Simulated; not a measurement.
# U2Pt6, PBE +U: a self-consistent calculation at fixed positions

Program: an electronic-structure code (development build), plane waves with its own PAW datasets. The cell matches entry 2310209 of the Crystallography Open Database, at 1.003 times its volume per atom.

## Input

Lengths are in Å, energies in eV and positions fractional. Keys for the starting density, mixing and convergence are left out.

```yaml
crystal:
  lattice:
    - [5.77055453, 0.0, 0.0]
    - [-2.88527726, 4.99744638, 0.0]
    - [0.0, 0.0, 4.90457089]
  atoms:
    - { symbol: U, position: [0.3333, 0.6667, 0.25] }
    - { symbol: U, position: [0.6666, 0.3333, 0.75] }
    - { symbol: Pt, position: [0.833, 0.666, 0.25] }
    - { symbol: Pt, position: [0.167, 0.833, 0.75] }
    - { symbol: Pt, position: [0.334, 0.167, 0.25] }
    - { symbol: Pt, position: [0.167, 0.334, 0.75] }
    - { symbol: Pt, position: [0.833, 0.167, 0.25] }
    - { symbol: Pt, position: [0.666, 0.833, 0.75] }
kpoints:
  mp_grid: { grid: [4, 4, 4], shift: [0.0, 0.0, 0.5] }
magnetization:
  spin_polarized: true
scf:
  occupations: { method: fermi_dirac }
hamiltonian:
  pseudopotentials: { kind: paw }
  xc: pbe
  hubbard:
    projectors: all-electron-ortho-atomic
    sites: [{ species: U, l: f, u_eff: 2.15 }]
basis:
  ecutwfc: 420
```

## Result

- Free energy: -103322.3232 eV per cell, -12915.2904 eV per atom (its zero depends on the PAW datasets)
- Energy extrapolated to zero smearing: -103322.2680 eV per cell
- Valence electrons: 136
- k-points at the start of the run: 32 (the crystal's symmetry wasn't imposed)
- Spin: collinear
- Total spin moment of the cell: about 0.0 μB

Electrons near each atom are the smooth valence density's integral over a sphere (radii in Å: U 1.40, Pt 1.40). The spheres may overlap, only waves up to 11 Å⁻¹ are summed, and the values aren't ionic charges. The spin moments are the program's own, from other spheres that don't overlap.

| Atom | Electrons | Spin moment, μB |
|---|---|---|
| U 1 | 11.03 | -1.78 |
| U 2 | 11.03 | 1.78 |
| Pt 3 | 17.08 | -0.01 |
| Pt 4 | 17.08 | 0.01 |
| Pt 5 | 17.08 | -0.01 |
| Pt 6 | 17.08 | 0.01 |
| Pt 7 | 17.08 | 0.00 |
| Pt 8 | 17.08 | 0.00 |

Long-wave Fourier components of the smooth valence density, as the integral over the cell of the density times exp(-iG·r), in electrons:

| h k l | d, Å | Re | Im |
|---|---|---|---|
| 1 0 0 | 4.997 | 4.93 | 0.00 |
| 1 -1 0 | 4.997 | 4.93 | 0.00 |
| 0 1 0 | 4.997 | 4.93 | 0.00 |
| 1 0 1 | 3.500 | 9.65 | 0.00 |
| 1 0 -1 | 3.500 | -9.65 | 0.00 |
| 1 -1 1 | 3.500 | -9.65 | 0.00 |
| 1 -1 -1 | 3.500 | 9.65 | 0.00 |
| 0 1 1 | 3.500 | -9.64 | 0.00 |
| 0 1 -1 | 3.500 | 9.64 | 0.00 |
| 2 -1 0 | 2.885 | -10.8 | 0.01 |
| 1 1 0 | 2.885 | -10.8 | 0.00 |
| 1 -2 0 | 2.885 | -10.8 | 0.00 |
| 2 0 0 | 2.499 | -30.5 | -0.02 |
| 2 -2 0 | 2.499 | -30.5 | -0.02 |

This state isn't known to be the ground state. An open f shell has many self-consistent states, and a run often ends in a higher one.
